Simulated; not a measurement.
# Pb3Tb, PBE: a self-consistent calculation at fixed positions

Program: an electronic-structure code (development build), plane waves with its own PAW datasets. The cell is a crystal's, with a point defect. It was generated, and needn't be a real material.

## Input

Lengths are in Å, energies in eV and positions fractional. Keys for the starting density, mixing and convergence are left out.

```yaml
crystal:
  lattice:
    - [4.915954, 0.037939, -0.020812]
    - [0.037939, 4.814936, 0.004858]
    - [-0.020812, 0.004858, 4.854251]
  atoms:
    - { symbol: Pb, position: [0.000148, 0.978101, 0.989759] }
    - { symbol: Pb, position: [0.021107, 0.481175, 0.50437] }
    - { symbol: Tb, position: [0.50212, 0.002301, 0.510891] }
    - { symbol: Pb, position: [0.497073, 0.479279, 0.01567] }
kpoints:
  mp_grid: { grid: [4, 4, 4], shift: [0.0, 0.0, 0.5] }
magnetization:
  spin_polarized: true
scf:
  occupations: { method: fermi_dirac, width: 0.0936 }
hamiltonian:
  pseudopotentials: { kind: paw }
  xc: pbe
basis:
  ecutwfc: 420
```

## Result

- Free energy: -45664.3184 eV per cell, -11416.0796 eV per atom (its zero depends on the PAW datasets)
- Energy extrapolated to zero smearing: -45664.2151 eV per cell
- Valence electrons: 61
- k-points at the start of the run: 32
- Spin: collinear
- Total spin moment of the cell: about 5.6 μB

Electrons near each atom are the smooth valence density's integral over a sphere (radii in Å: Pb 1.40, Tb 1.40). The spheres may overlap, only waves up to 11 Å⁻¹ are summed, and the values aren't ionic charges. The spin moments are the program's own, from other spheres that don't overlap.

| Atom | Electrons | Spin moment, μB |
|---|---|---|
| Pb 1 | 12.05 | -0.02 |
| Pb 2 | 12.06 | -0.02 |
| Tb 3 | 16.73 | 5.68 |
| Pb 4 | 12.06 | -0.02 |

Long-wave Fourier components of the smooth valence density, as its integral over the cell times exp(-iG·r), in electrons:

| h k l | d, Å | Re | Im |
|---|---|---|---|
| 1 0 0 | 4.915 | -4.55 | -1.43 |
| 0 0 1 | 4.854 | -4.47 | 0.97 |
| 0 1 0 | 4.814 | 4.50 | -1.41 |
| 1 0 -1 | 3.469 | 4.19 | 0.06 |
| 1 1 0 | 3.467 | -4.30 | 2.92 |
| 1 0 1 | 3.439 | 4.18 | 1.55 |
| 0 1 1 | 3.422 | -4.26 | 3.27 |
| 0 1 -1 | 3.415 | -3.97 | -0.73 |
| 1 -1 0 | 3.413 | -3.96 | -0.05 |
| 1 1 -1 | 2.827 | 31.8 | 2.75 |
| 1 1 1 | 2.815 | 31.6 | 0.39 |
| 1 -1 -1 | 2.802 | 31.3 | -2.25 |
| 1 -1 1 | 2.782 | 31.0 | -4.55 |
| 2 0 0 | 2.458 | 27.1 | -1.58 |

This state isn't known to be the ground state. An open f shell has many self-consistent states, and a run often ends in a higher one.
